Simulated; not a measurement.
# Cu2GeSe4Cd, r2SCAN: a self-consistent calculation at fixed positions

Program: an electronic-structure code (development build), plane waves with its own PAW datasets. The cell is a crystal's, with a point defect. It was generated, and needn't be a real material.

## Input

Lengths are in Å, energies in eV and positions fractional. Keys for the starting density, mixing and convergence are left out.

```yaml
crystal:
  lattice:
    - [-0.083932, 5.825269, 0.010669]
    - [5.745554, -0.083932, -0.033598]
    - [2.863114, 2.86041, -5.744989]
  atoms:
    - { symbol: Cu, position: [0.494322, 0.451889, 0.017664] }
    - { symbol: Ge, position: [0.240772, 0.786568, 0.500809] }
    - { symbol: Cu, position: [0.822956, 0.249755, 0.46497] }
    - { symbol: Se, position: [0.366237, 0.425513, 0.737798] }
    - { symbol: Se, position: [0.618035, 0.143161, 0.275777] }
    - { symbol: Se, position: [0.891229, 0.892627, 0.777633] }
    - { symbol: Se, position: [0.101676, 0.565131, 0.263793] }
    - { symbol: Cd, position: [0.989216, 0.956806, 0.996779] }
kpoints:
  mp_grid: { grid: [4, 4, 3], shift: [0.5, 0.5, 0.0] }
magnetization:
  spin_polarized: false
scf:
  occupations: { method: cold, width: 0.0718 }
  lower_state_search: "off"
hamiltonian:
  pseudopotentials: { kind: paw }
  xc: r2scan
basis:
  ecutwfc: 500
```

## Result

- Free energy: -47744.7857 eV per cell, -5968.0982 eV per atom (its zero depends on the PAW datasets)
- Energy extrapolated to zero smearing: -47744.7857 eV per cell
- Valence electrons: 136
- k-points at the start of the run: 24
- Spin: not polarised

Electrons near each atom are the smooth valence density's integral over a sphere (radii in Å: Cu 1.40, Ge 1.40, Se 1.40, Cd 1.40). The spheres may overlap, only waves up to 11 Å⁻¹ are summed, and the values aren't ionic charges.

| Atom | Electrons |
|---|---|
| Cu 1 | 18.44 |
| Ge 2 | 12.79 |
| Cu 3 | 19.04 |
| Se 4 | 15.05 |
| Se 5 | 15.14 |
| Se 6 | 15.79 |
| Se 7 | 15.47 |
| Cd 8 | 19.26 |

Long-wave Fourier components of the smooth valence density, as its integral over the cell times exp(-iG·r), in electrons:

| h k l | d, Å | Re | Im |
|---|---|---|---|
| 0 0 1 | 5.733 | 3.47 | -5.28 |
| 1 0 0 | 5.199 | 10.6 | 3.52 |
| 1 0 1 | 5.185 | 1.20 | -0.08 |
| 0 1 1 | 5.159 | -12.0 | 12.5 |
| 0 1 0 | 5.112 | -2.92 | -8.98 |
| 1 -1 0 | 4.150 | 5.79 | 2.30 |
| 1 1 1 | 4.031 | 3.62 | 24.5 |
| 1 -1 -1 | 3.379 | 58.3 | -57.7 |
| 1 -1 1 | 3.345 | 53.2 | 35.7 |
| 1 1 2 | 3.307 | 45.5 | -37.8 |
| 1 1 0 | 3.289 | 51.6 | 45.2 |
| 1 0 -1 | 3.200 | -10.4 | -2.47 |
| 0 1 2 | 3.199 | 11.1 | 6.49 |
| 1 0 2 | 3.190 | -6.97 | 13.5 |

This state isn't known to be the ground state.
